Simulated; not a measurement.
# CmAs, a composed functional: a self-consistent calculation at fixed positions

Program: an electronic-structure code (development build), plane waves with its own PAW datasets. The cell matches entry 1008976 of the Crystallography Open Database, at 1.027 times its volume per atom.

## Input

Lengths are in Å, energies in eV and positions fractional. Keys for the starting density, mixing and convergence are left out.

```yaml
crystal:
  lattice:
    - [0.0, 2.976613, 2.976613]
    - [2.976613, 0.0, 2.976613]
    - [2.976613, 2.976613, 0.0]
  atoms:
    - { symbol: Cm, position: [0.5, 0.5, 0.5] }
    - { symbol: As, position: [0.0, 0.0, 0.0] }
kpoints:
  mp_grid: { grid: [5, 5, 5], shift: [0.0, 0.0, 0.0] }
magnetization:
  spin_polarized: false
scf:
  occupations: { method: fermi_dirac }
  lower_state_search: standard
hamiltonian:
  pseudopotentials: { kind: paw }
  xc: { exchange: r2scan, correlation: pbesol }
basis:
  ecutwfc: 500
```

## Result

- Free energy: -21084.4924 eV per cell, -10542.2462 eV per atom (its zero depends on the PAW datasets)
- Energy extrapolated to zero smearing: -21084.4460 eV per cell
- Valence electrons: 33
- k-points at the start of the run: 63 (the crystal's symmetry wasn't imposed)
- Spin: not polarised

Electrons near each atom are the smooth valence density's integral over a sphere (radii in Å: Cm 1.40, As 1.40). The spheres may overlap, only waves up to 11 Å⁻¹ are summed, and the values aren't ionic charges.

| Atom | Electrons |
|---|---|
| Cm 1 | 15.39 |
| As 2 | 14.29 |

Long-wave Fourier components of the smooth valence density, as its integral over the cell times exp(-iG·r), in electrons:

| h k l | d, Å | Re | Im |
|---|---|---|---|
| 0 0 1 | 3.437 | 0.17 | 0.00 |
| 0 1 0 | 3.437 | 0.12 | 0.00 |
| 1 0 0 | 3.437 | 0.17 | 0.00 |
| 1 1 1 | 3.437 | 0.17 | 0.00 |
| 0 1 1 | 2.977 | 19.6 | 0.00 |
| 1 0 1 | 2.977 | 19.6 | 0.00 |
| 1 1 0 | 2.977 | 19.6 | 0.00 |
| 0 1 -1 | 2.105 | 13.5 | 0.00 |
| 1 0 -1 | 2.105 | 13.5 | 0.00 |
| 1 1 2 | 2.105 | 13.5 | 0.00 |
| 1 -1 0 | 2.105 | 13.5 | 0.00 |
| 1 2 1 | 2.105 | 13.5 | 0.00 |
| 2 1 1 | 2.105 | 13.5 | 0.00 |
| 1 1 -1 | 1.795 | 1.84 | 0.00 |

This state isn't known to be the ground state.
